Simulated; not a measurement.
# ReLuBa2O6, PBE +U with spin-orbit coupling: a self-consistent calculation at fixed positions

Program: an electronic-structure code (development build), plane waves with its own PAW datasets. The cell is a known structure type with other elements put in, at an estimated volume. It was generated, and needn't be a real material.

## Input

Lengths are in Å, energies in eV and positions fractional. Keys for the starting density, mixing and convergence are left out.

```yaml
crystal:
  lattice:
    - [0.0, 4.12752695, 4.12752695]
    - [4.12752695, 0.0, 4.12752695]
    - [4.12752695, 4.12752695, 0.0]
  atoms:
    - { symbol: Re, position: [0.0, 0.0, 0.0] }
    - { symbol: Lu, position: [0.5, 0.5, 0.5] }
    - { symbol: Ba, position: [0.25, 0.25, 0.25] }
    - { symbol: Ba, position: [0.75, 0.75, 0.75] }
    - { symbol: O, position: [0.766503408, 0.233496592, 0.233496592] }
    - { symbol: O, position: [0.233496592, 0.766503408, 0.766503408] }
    - { symbol: O, position: [0.233496592, 0.766503408, 0.233496592] }
    - { symbol: O, position: [0.766503408, 0.233496592, 0.766503408] }
    - { symbol: O, position: [0.233496592, 0.233496592, 0.766503408] }
    - { symbol: O, position: [0.766503408, 0.766503408, 0.233496592] }
kpoints:
  mp_grid: { grid: [4, 4, 4], shift: [0.0, 0.0, 0.0] }
magnetization:
  noncollinear: true
  spin_orbit: true
scf:
  occupations: { method: fermi_dirac, width: 0.0835 }
hamiltonian:
  pseudopotentials: { kind: paw_fr }
  xc: pbe
  hubbard:
    projectors: all-electron-ortho-atomic
    sites: [{ species: Re, l: d, u: 2.91, j: 0.68 }]
basis:
  ecutwfc: 420
```

## Result

- Free energy: -40966.6253 eV per cell, -4096.6625 eV per atom (its zero depends on the PAW datasets)
- Energy extrapolated to zero smearing: -40966.5765 eV per cell
- Valence electrons: 96
- k-points at the start of the run: 8
- Spin: spinor wavefunctions, with every site's spin moment under 0.01 μB

Electrons near each atom are the smooth valence density's integral over a sphere (radii in Å: Re 1.40, Lu 1.40, Ba 1.40, O 0.95). The spheres may overlap, only waves up to 11 Å⁻¹ are summed, and the values aren't ionic charges.

| Atom | Electrons |
|---|---|
| Re 1 | 14.72 |
| Lu 2 | 23.26 |
| Ba 3 | 7.40 |
| Ba 4 | 7.40 |
| O 5 | 5.75 |
| O 6 | 5.75 |
| O 7 | 5.75 |
| O 8 | 5.75 |
| O 9 | 5.75 |
| O 10 | 5.75 |

Eigenvalues of the Hubbard occupation matrices (spin and orbital together):

- Re 1 5d: 0.35 0.35 0.39 0.39 0.39 0.39 0.67 0.67 0.67 0.67

Long-wave Fourier components of the smooth valence density, as its integral over the cell times exp(-iG·r), in electrons:

| h k l | d, Å | Re | Im |
|---|---|---|---|
| 0 0 1 | 4.766 | -6.29 | 0.00 |
| 0 1 0 | 4.766 | -6.29 | 0.00 |
| 1 0 0 | 4.766 | -6.29 | 0.00 |
| 1 1 1 | 4.766 | -6.29 | 0.00 |
| 0 1 1 | 4.128 | 30.3 | 0.00 |
| 1 0 1 | 4.128 | 30.3 | 0.00 |
| 1 1 0 | 4.128 | 30.3 | 0.00 |
| 1 2 1 | 2.919 | 22.8 | 0.00 |
| 2 1 1 | 2.919 | 22.8 | 0.00 |
| 0 1 -1 | 2.919 | 22.8 | 0.00 |
| 1 0 -1 | 2.919 | 22.8 | 0.00 |
| 1 1 2 | 2.919 | 22.8 | 0.00 |
| 1 -1 0 | 2.919 | 22.8 | 0.00 |
| 0 1 2 | 2.489 | -9.56 | 0.00 |

A later search on this cell and these settings reached a state 44 meV per atom lower, so the state above isn't the ground state.
